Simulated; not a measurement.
# ScGaNi2, PBE0: a self-consistent calculation at fixed positions

Program: an electronic-structure code (development build), plane waves with its own PAW datasets. The cell matches entry 1523490 of the Crystallography Open Database, at 1.038 times its volume per atom.

## Input

Lengths are in Å, energies in eV and positions fractional. Keys for the starting density, mixing and convergence are left out.

```yaml
crystal:
  lattice:
    - [0.0, 3.050067, 3.050067]
    - [3.050067, 0.0, 3.050067]
    - [3.050067, 3.050067, 0.0]
  atoms:
    - { symbol: Sc, position: [0.5, 0.5, 0.5] }
    - { symbol: Ga, position: [0.0, 0.0, 0.0] }
    - { symbol: Ni, position: [0.25, 0.25, 0.25] }
    - { symbol: Ni, position: [0.75, 0.75, 0.75] }
kpoints:
  mp_grid: { grid: [3, 3, 3], shift: [0, 0, 0] }
magnetization:
  spin_polarized: false
scf:
  occupations: { method: cold, width: 0.1393 }
hamiltonian:
  pseudopotentials: { kind: paw }
  xc: pbe0
basis:
  ecutwfc: 420
```

## Result

The hybrid ran on the mesh above. Its free energy and density were then corrected to a 5×5×5 mesh, by adding the change that a PBE run showed between the two meshes.

- Free energy: -17597.5323 eV per cell, -4399.3831 eV per atom (its zero depends on the PAW datasets)
- Valence electrons: 60
- k-points at the start of the run: 4
- Spin: not polarised

Electrons near each atom are the smooth valence density's integral over a sphere (radii in Å: Sc 1.40, Ga 1.40, Ni 1.38). The spheres may overlap, only waves up to 11 Å⁻¹ are summed, and the values aren't ionic charges.

| Atom | Electrons |
|---|---|
| Sc 1 | 9.75 |
| Ga 2 | 12.19 |
| Ni 3 | 17.74 |
| Ni 4 | 17.74 |

Long-wave Fourier components of the smooth valence density, as its integral over the cell times exp(-iG·r), in electrons:

| h k l | d, Å | Re | Im |
|---|---|---|---|
| 0 0 1 | 3.522 | 2.74 | 0.00 |
| 0 1 0 | 3.522 | 2.74 | 0.00 |
| 1 0 0 | 3.522 | 2.74 | 0.00 |
| 1 1 1 | 3.522 | 2.74 | 0.00 |
| 0 1 1 | 3.050 | -12.1 | 0.00 |
| 1 0 1 | 3.050 | -12.1 | 0.00 |
| 1 1 0 | 3.050 | -12.1 | 0.00 |
| 1 2 1 | 2.157 | 34.1 | 0.00 |
| 2 1 1 | 2.157 | 34.1 | 0.00 |
| 0 1 -1 | 2.157 | 34.1 | 0.00 |
| 1 0 -1 | 2.157 | 34.1 | 0.00 |
| 1 1 2 | 2.157 | 34.1 | 0.00 |
| 1 -1 0 | 2.157 | 34.1 | 0.00 |
| 0 1 2 | 1.839 | 2.91 | 0.00 |

This state isn't known to be the ground state.
